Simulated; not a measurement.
# NCa3Bi, a composed functional: a self-consistent calculation at fixed positions

Program: an electronic-structure code (development build), plane waves with its own PAW datasets. The cell is a crystal's, with a point defect. It was generated, and needn't be a real material.

## Input

Lengths are in Å, energies in eV and positions fractional. Keys for the starting density, mixing and convergence are left out.

```yaml
crystal:
  lattice:
    - [4.909858, 0.051176, -0.029254]
    - [0.051176, 5.015845, 0.109911]
    - [-0.029254, 0.109911, 4.933274]
  atoms:
    - { symbol: "N", position: [0.530591, 0.487376, 0.497849] }
    - { symbol: Ca, position: [0.957362, 0.018412, 0.968231] }
    - { symbol: Bi, position: [0.985631, 0.514997, 0.507398] }
    - { symbol: Ca, position: [0.464294, 0.016496, 0.503777] }
    - { symbol: Ca, position: [0.518258, 0.515873, 0.021603] }
kpoints:
  mp_grid: { grid: [4, 4, 4], shift: [0.5, 0.0, 0.5] }
magnetization:
  spin_polarized: false
scf:
  occupations: { method: fermi_dirac }
  lower_state_search: "off"
hamiltonian:
  pseudopotentials: { kind: paw }
  xc: { exchange: { rpbe: 0.24, rpw86: 0.76 }, correlation: pbesol }
basis:
  ecutwfc: 420
```

## Result

- Free energy: -18379.0517 eV per cell, -3675.8103 eV per atom (its zero depends on the PAW datasets)
- Energy extrapolated to zero smearing: -18379.0398 eV per cell
- Valence electrons: 50
- k-points at the start of the run: 32
- Spin: not polarised

Electrons near each atom are the smooth valence density's integral over a sphere (radii in Å: N 1.02, Ca 1.40, Bi 1.40). The spheres may overlap, only waves up to 11 Å⁻¹ are summed, and the values aren't ionic charges.

| Atom | Electrons |
|---|---|
| N 1 | 4.76 |
| Ca 2 | 8.48 |
| Bi 3 | 12.97 |
| Ca 4 | 8.55 |
| Ca 5 | 8.57 |

Long-wave Fourier components of the smooth valence density, as its integral over the cell times exp(-iG·r), in electrons:

| h k l | d, Å | Re | Im |
|---|---|---|---|
| 0 1 0 | 5.011 | -8.43 | -0.18 |
| 0 0 1 | 4.929 | -8.57 | 1.13 |
| 1 0 0 | 4.909 | -0.79 | 3.00 |
| 0 1 1 | 3.595 | 7.13 | 1.92 |
| 1 1 0 | 3.544 | 0.68 | -1.53 |
| 1 0 -1 | 3.500 | 0.68 | -0.20 |
| 1 -1 0 | 3.470 | 0.83 | -2.54 |
| 1 0 1 | 3.457 | 0.28 | 4.56 |
| 0 1 -1 | 3.439 | 6.41 | -1.82 |
| 1 1 1 | 2.909 | 19.8 | 0.45 |
| 1 -1 -1 | 2.892 | 19.9 | 6.19 |
| 1 1 -1 | 2.848 | 20.0 | 0.81 |
| 1 -1 1 | 2.786 | 18.5 | 5.49 |
| 0 2 0 | 2.506 | 23.0 | -3.70 |

This state isn't known to be the ground state.
